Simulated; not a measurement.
# O6W2, r2SCAN with spin-orbit coupling: a self-consistent calculation at fixed positions

Program: an electronic-structure code (development build), plane waves with its own PAW datasets. The cell matches entry 1521534 of the Crystallography Open Database, at 1.000 times its volume per atom.

## Input

Lengths are in Å, energies in eV and positions fractional. Keys for the starting density, mixing and convergence are left out.

```yaml
crystal:
  lattice:
    - [5.558, 0.0, 0.0]
    - [0.0, 5.558, 0.0]
    - [0.0, 0.0, 3.745]
  atoms:
    - { symbol: O, position: [0.25, 0.25, 0.478] }
    - { symbol: O, position: [0.75, 0.75, 0.522] }
    - { symbol: W, position: [0.25, 0.25, 0.9271], spin: 1, spin_axis: [0.0, 0.0, 1.0] }
    - { symbol: W, position: [0.75, 0.75, 0.0729], spin: 1, spin_axis: [0.0, 0.0, 1.0] }
    - { symbol: O, position: [0.0, 0.0, 0.0] }
    - { symbol: O, position: [0.5, 0.0, 0.0] }
    - { symbol: O, position: [0.5, 0.5, 0.0] }
    - { symbol: O, position: [0.0, 0.5, 0.0] }
kpoints:
  mp_grid: { grid: [3, 3, 5], shift: [0.0, 0.0, 0.0] }
magnetization:
  noncollinear: true
  spin_orbit: true
scf:
  occupations: { method: methfessel_paxton, width: 0.2181 }
hamiltonian:
  pseudopotentials: { kind: paw_fr }
  xc: r2scan
basis:
  ecutwfc: 500
```

## Result

- Free energy: -24158.9396 eV per cell, -3019.8674 eV per atom (its zero depends on the PAW datasets)
- Energy extrapolated to zero smearing: -24158.9409 eV per cell
- Valence electrons: 64
- k-points at the start of the run: 9
- Spin: spinor wavefunctions, with every site's spin moment under 0.01 μB

Electrons near each atom are the smooth valence density's integral over a sphere (radii in Å: O 0.95, W 1.40). The spheres may overlap, only waves up to 11 Å⁻¹ are summed, and the values aren't ionic charges.

| Atom | Electrons |
|---|---|
| O 1 | 5.95 |
| O 2 | 5.95 |
| W 3 | 13.38 |
| W 4 | 13.38 |
| O 5 | 5.73 |
| O 6 | 5.73 |
| O 7 | 5.73 |
| O 8 | 5.73 |

Long-wave Fourier components of the smooth valence density, as its integral over the cell times exp(-iG·r), in electrons:

| h k l | d, Å | Re | Im |
|---|---|---|---|
| 1 1 0 | 3.930 | -27.9 | 0.00 |
| 1 -1 0 | 3.930 | 27.9 | 0.00 |
| 0 0 1 | 3.745 | 25.6 | 0.00 |
| 0 1 1 | 3.106 | 5.29 | 0.00 |
| 0 1 -1 | 3.106 | -5.29 | 0.00 |
| 1 0 1 | 3.106 | 5.29 | 0.00 |
| 1 0 -1 | 3.106 | -5.29 | 0.00 |
| 0 2 0 | 2.779 | -4.38 | 0.00 |
| 2 0 0 | 2.779 | -4.38 | 0.00 |
| 1 1 1 | 2.711 | -2.93 | 0.00 |
| 1 1 -1 | 2.711 | -2.93 | 0.00 |
| 1 -1 1 | 2.711 | 2.93 | 0.00 |
| 1 -1 -1 | 2.711 | 2.93 | 0.00 |
| 0 2 1 | 2.232 | 12.2 | 0.00 |

This state isn't known to be the ground state.
